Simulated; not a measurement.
# Ca2H2Br2, a composed functional: a self-consistent calculation at fixed positions

Program: an electronic-structure code (development build), plane waves with its own PAW datasets. The cell is a slab in vacuum. It was generated, and needn't be a real material.

## Input

Lengths are in Å, energies in eV and positions fractional. Keys for the starting density, mixing and convergence are left out.

```yaml
crystal:
  lattice:
    - [3.834272, 0.0, 0.0]
    - [-0.120578, -3.832473, 0.0]
    - [0.0, 0.0, 18.505559]
  atoms:
    - { symbol: Ca, position: [0.691944, 0.960318, 0.385446] }
    - { symbol: Ca, position: [0.130005, 0.371546, 0.266552] }
    - { symbol: H, position: [0.143366, 0.982603, 0.334945] }
    - { symbol: H, position: [0.687354, 0.469094, 0.326916] }
    - { symbol: Br, position: [0.573972, 0.93797, 0.170392] }
    - { symbol: Br, position: [0.034839, 0.486185, 0.047075] }
kpoints:
  mp_grid: { grid: [5, 5, 1], shift: [0.0, 0.0, 0.0] }
magnetization:
  spin_polarized: false
scf:
  occupations: { method: fermi_dirac, width: 0.1367 }
  lower_state_search: "off"
hamiltonian:
  pseudopotentials: { kind: paw }
  xc: { exchange: { rpw86: 0.46, rpbe: 0.54 }, correlation: lda }
basis:
  ecutwfc: 420
```

## Result

- Free energy: -9419.5131 eV per cell, -1569.9188 eV per atom (its zero depends on the PAW datasets)
- Energy extrapolated to zero smearing: -9419.3676 eV per cell
- Valence electrons: 36
- k-points at the start of the run: 13
- Spin: not polarised

Electrons near each atom are the smooth valence density's integral over a sphere (radii in Å: Ca 1.40, H 0.66, Br 1.40). The spheres may overlap, only waves up to 11 Å⁻¹ are summed, and the values aren't ionic charges.

| Atom | Electrons |
|---|---|
| Ca 1 | 8.50 |
| Ca 2 | 8.49 |
| H 3 | 0.77 |
| H 4 | 0.74 |
| Br 5 | 6.05 |
| Br 6 | 5.81 |

Long-wave Fourier components of the smooth valence density, as the integral over the cell of the density times exp(-iG·r), in electrons:

| h k l | d, Å | Re | Im |
|---|---|---|---|
| 0 0 1 | 18.506 | 0.66 | -25.9 |
| 0 0 2 | 9.253 | -6.94 | 3.67 |
| 0 0 3 | 6.168 | 7.09 | -2.84 |
| 0 0 4 | 4.626 | -1.49 | -2.82 |
| 0 1 0 | 3.833 | 1.61 | -2.09 |
| 1 0 0 | 3.832 | 2.68 | 2.40 |
| 0 1 1 | 3.753 | -8.83 | -2.09 |
| 0 1 -1 | 3.753 | -3.79 | 1.54 |
| 1 0 1 | 3.753 | 3.86 | -5.13 |
| 1 0 -1 | 3.753 | 2.38 | -3.01 |
| 0 0 5 | 3.701 | 4.42 | -1.84 |
| 0 1 2 | 3.541 | 0.62 | 8.08 |
| 0 1 -2 | 3.541 | -0.34 | -0.70 |
| 1 0 2 | 3.541 | -3.78 | 3.21 |

This state isn't known to be the ground state.
